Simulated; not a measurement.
# F12Yb4Cl, PBE: a self-consistent calculation at fixed positions

Program: an electronic-structure code (development build), plane waves with its own PAW datasets. The cell is a crystal's, with a point defect. It was generated, and needn't be a real material.

## Input

Lengths are in Å, energies in eV and positions fractional. Keys for the starting density, mixing and convergence are left out.

```yaml
crystal:
  lattice:
    - [6.663036, 0.002805, -0.035952]
    - [0.003061, 7.19483, -0.05371]
    - [-0.02562, -0.035075, 4.762883]
  atoms:
    - { symbol: F, position: [0.019934, 0.258331, 0.904238] }
    - { symbol: F, position: [0.47146, 0.782941, 0.39397] }
    - { symbol: F, position: [0.502621, 0.27052, 0.614267] }
    - { symbol: F, position: [0.976456, 0.758802, 0.112456] }
    - { symbol: F, position: [0.174307, 0.046936, 0.39498] }
    - { symbol: F, position: [0.340147, 0.947954, 0.889491] }
    - { symbol: F, position: [0.648337, 0.439243, 0.157242] }
    - { symbol: F, position: [0.833848, 0.560184, 0.639383] }
    - { symbol: F, position: [0.83387, 0.927519, 0.614189] }
    - { symbol: F, position: [0.652227, 0.076098, 0.11426] }
    - { symbol: F, position: [0.322552, 0.5467, 0.900686] }
    - { symbol: F, position: [0.172291, 0.437777, 0.351851] }
    - { symbol: Yb, position: [0.380544, 0.258493, 0.052425] }
    - { symbol: Yb, position: [0.136202, 0.739903, 0.55324] }
    - { symbol: Yb, position: [0.864156, 0.254586, 0.453657] }
    - { symbol: Yb, position: [0.646238, 0.741961, 0.985875] }
    - { symbol: Cl, position: [0.07787, 0.918617, 0.051771] }
kpoints:
  mp_grid: { grid: [3, 3, 4], shift: [0.0, 0.5, 0.5] }
magnetization:
  spin_polarized: false
scf:
  occupations: { method: fermi_dirac }
  lower_state_search: "off"
hamiltonian:
  pseudopotentials: { kind: paw }
  xc: pbe
basis:
  ecutwfc: 420
```

## Result

- Free energy: -65973.3013 eV per cell, -3880.7824 eV per atom (its zero depends on the PAW datasets)
- Energy extrapolated to zero smearing: -65972.7752 eV per cell
- Valence electrons: 187
- k-points at the start of the run: 18
- Spin: not polarised

Electrons near each atom are the smooth valence density's integral over a sphere (radii in Å: F 0.96, Yb 1.40, Cl 1.28). The spheres may overlap, only waves up to 11 Å⁻¹ are summed, and the values aren't ionic charges.

| Atom | Electrons |
|---|---|
| F 1 | 6.68 |
| F 2 | 6.69 |
| F 3 | 6.69 |
| F 4 | 7.17 |
| F 5 | 6.72 |
| F 6 | 6.74 |
| F 7 | 6.73 |
| F 8 | 6.71 |
| F 9 | 6.69 |
| F 10 | 6.72 |
| F 11 | 6.71 |
| F 12 | 6.71 |
| Yb 13 | 21.89 |
| Yb 14 | 21.91 |
| Yb 15 | 21.72 |
| Yb 16 | 21.81 |
| Cl 17 | 8.19 |

Long-wave Fourier components of the smooth valence density, as its integral over the cell times exp(-iG·r), in electrons:

| h k l | d, Å | Re | Im |
|---|---|---|---|
| 0 1 0 | 7.194 | 1.12 | 2.01 |
| 1 0 0 | 6.663 | 2.89 | -2.47 |
| 1 1 0 | 4.890 | 4.16 | 4.59 |
| 1 -1 0 | 4.887 | 2.50 | -8.26 |
| 0 0 1 | 4.762 | 6.27 | -7.14 |
| 0 1 -1 | 3.998 | 17.9 | 2.66 |
| 0 1 1 | 3.944 | -13.9 | 0.10 |
| 1 0 -1 | 3.894 | -43.6 | -4.55 |
| 1 0 1 | 3.855 | -40.5 | 3.88 |
| 0 2 0 | 3.597 | -57.3 | 8.77 |
| 1 1 -1 | 3.443 | -35.3 | 3.52 |
| 1 -1 1 | 3.414 | 46.6 | -5.03 |
| 1 -1 -1 | 3.407 | 43.2 | -0.21 |
| 1 1 1 | 3.381 | -38.9 | 2.55 |

This state isn't known to be the ground state.
